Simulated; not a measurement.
# Zn2Sb2Sr, PBE: a self-consistent calculation at fixed positions

Program: an electronic-structure code (development build), plane waves with its own PAW datasets. The cell is a known structure type with other elements put in, at an estimated volume. It was generated, and needn't be a real material.

## Input

Lengths are in Å, energies in eV and positions fractional. Keys for the starting density, mixing and convergence are left out.

```yaml
crystal:
  lattice:
    - [4.740621, 0.0, 0.0]
    - [-2.370311, 4.105499, 0.0]
    - [0.0, 0.0, 7.897673]
  atoms:
    - { symbol: Zn, position: [0.3333, 0.6667, 0.6286] }
    - { symbol: Zn, position: [0.6667, 0.3333, 0.3714] }
    - { symbol: Sb, position: [0.3333, 0.6667, 0.2571] }
    - { symbol: Sb, position: [0.6667, 0.3333, 0.7429] }
    - { symbol: Sr, position: [0.0, 0.0, 0.0] }
kpoints:
  mp_grid: { grid: [5, 5, 3], shift: [0.0, 0.0, 0.5] }
magnetization:
  spin_polarized: false
scf:
  occupations: { method: cold, width: 0.0781 }
  lower_state_search: "off"
hamiltonian:
  pseudopotentials: { kind: paw }
  xc: pbe
basis:
  ecutwfc: 420
```

## Result

- Free energy: -23153.4036 eV per cell, -4630.6807 eV per atom (its zero depends on the PAW datasets)
- Energy extrapolated to zero smearing: -23153.4032 eV per cell
- Valence electrons: 64
- k-points at the start of the run: 24
- Spin: not polarised

Electrons near each atom are the smooth valence density's integral over a sphere (radii in Å: Zn 1.40, Sb 1.40, Sr 1.40). The spheres may overlap, only waves up to 11 Å⁻¹ are summed, and the values aren't ionic charges.

| Atom | Electrons |
|---|---|
| Zn 1 | 10.93 |
| Zn 2 | 10.93 |
| Sb 3 | 13.12 |
| Sb 4 | 13.12 |
| Sr 5 | 7.97 |

Long-wave Fourier components of the smooth valence density, as its integral over the cell times exp(-iG·r), in electrons:

| h k l | d, Å | Re | Im |
|---|---|---|---|
| 0 0 1 | 7.898 | -8.19 | 0.00 |
| 1 -1 0 | 4.106 | -14.6 | 0.00 |
| 0 1 0 | 4.106 | -14.6 | 0.00 |
| 1 0 0 | 4.106 | -14.6 | 0.00 |
| 0 0 2 | 3.949 | -16.4 | 0.00 |
| 1 -1 1 | 3.643 | 18.6 | 0.00 |
| 1 -1 -1 | 3.643 | 6.17 | 0.00 |
| 0 1 1 | 3.643 | 18.6 | 0.00 |
| 0 1 -1 | 3.643 | 6.15 | 0.00 |
| 1 0 1 | 3.643 | 6.15 | 0.00 |
| 1 0 -1 | 3.643 | 18.6 | 0.00 |
| 1 -1 2 | 2.846 | 26.0 | 0.00 |
| 1 -1 -2 | 2.846 | 0.35 | 0.00 |
| 0 1 2 | 2.846 | 26.0 | 0.00 |

This state isn't known to be the ground state.
